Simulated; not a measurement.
# Ag3S, a composed functional: a self-consistent calculation at fixed positions

Program: an electronic-structure code (development build), plane waves with its own PAW datasets. The cell is a known structure type with other elements put in, at an estimated volume. It was generated, and needn't be a real material.

## Input

Lengths are in Å, energies in eV and positions fractional. Keys for the starting density, mixing and convergence are left out.

```yaml
crystal:
  lattice:
    - [4.191449, 0.0, 0.0]
    - [0.0, 4.191449, 0.0]
    - [0.0, 0.0, 4.191449]
  atoms:
    - { symbol: Ag, position: [0.0, 0.5, 0.5] }
    - { symbol: Ag, position: [0.5, 0.0, 0.5] }
    - { symbol: Ag, position: [0.5, 0.5, 0.0] }
    - { symbol: S, position: [0.0, 0.0, 0.0] }
kpoints:
  mp_grid: { grid: [4, 4, 4], shift: [0.5, 0.5, 0.5] }
magnetization:
  spin_polarized: false
scf:
  occupations: { method: fermi_dirac }
  lower_state_search: "off"
hamiltonian:
  pseudopotentials: { kind: paw }
  xc: { exchange: { b88: 0.32, rpw86: 0.68 }, correlation: vwn5 }
basis:
  ecutwfc: 420
```

## Result

- Free energy: -23973.7421 eV per cell, -5993.4355 eV per atom (its zero depends on the PAW datasets)
- Energy extrapolated to zero smearing: -23973.7126 eV per cell
- Valence electrons: 63
- k-points at the start of the run: 4
- Spin: not polarised

Electrons near each atom are the smooth valence density's integral over a sphere (radii in Å: Ag 1.40, S 1.32). The spheres may overlap, only waves up to 11 Å⁻¹ are summed, and the values aren't ionic charges.

| Atom | Electrons |
|---|---|
| Ag 1 | 18.01 |
| Ag 2 | 18.01 |
| Ag 3 | 18.01 |
| S 4 | 5.18 |

Long-wave Fourier components of the smooth valence density, as its integral over the cell times exp(-iG·r), in electrons:

| h k l | d, Å | Re | Im |
|---|---|---|---|
| 0 0 1 | 4.191 | -11.3 | 0.00 |
| 0 1 0 | 4.191 | -11.3 | 0.00 |
| 1 0 0 | 4.191 | -11.3 | 0.00 |
| 0 1 1 | 2.964 | -9.93 | 0.00 |
| 0 1 -1 | 2.964 | -9.93 | 0.00 |
| 1 0 1 | 2.964 | -9.93 | 0.00 |
| 1 0 -1 | 2.964 | -9.93 | 0.00 |
| 1 1 0 | 2.964 | -9.93 | 0.00 |
| 1 -1 0 | 2.964 | -9.93 | 0.00 |
| 1 1 1 | 2.420 | 33.3 | 0.00 |
| 1 1 -1 | 2.420 | 33.3 | 0.00 |
| 1 -1 1 | 2.420 | 33.3 | 0.00 |
| 1 -1 -1 | 2.420 | 33.3 | 0.00 |
| 0 0 2 | 2.096 | 27.8 | 0.00 |

This state isn't known to be the ground state.
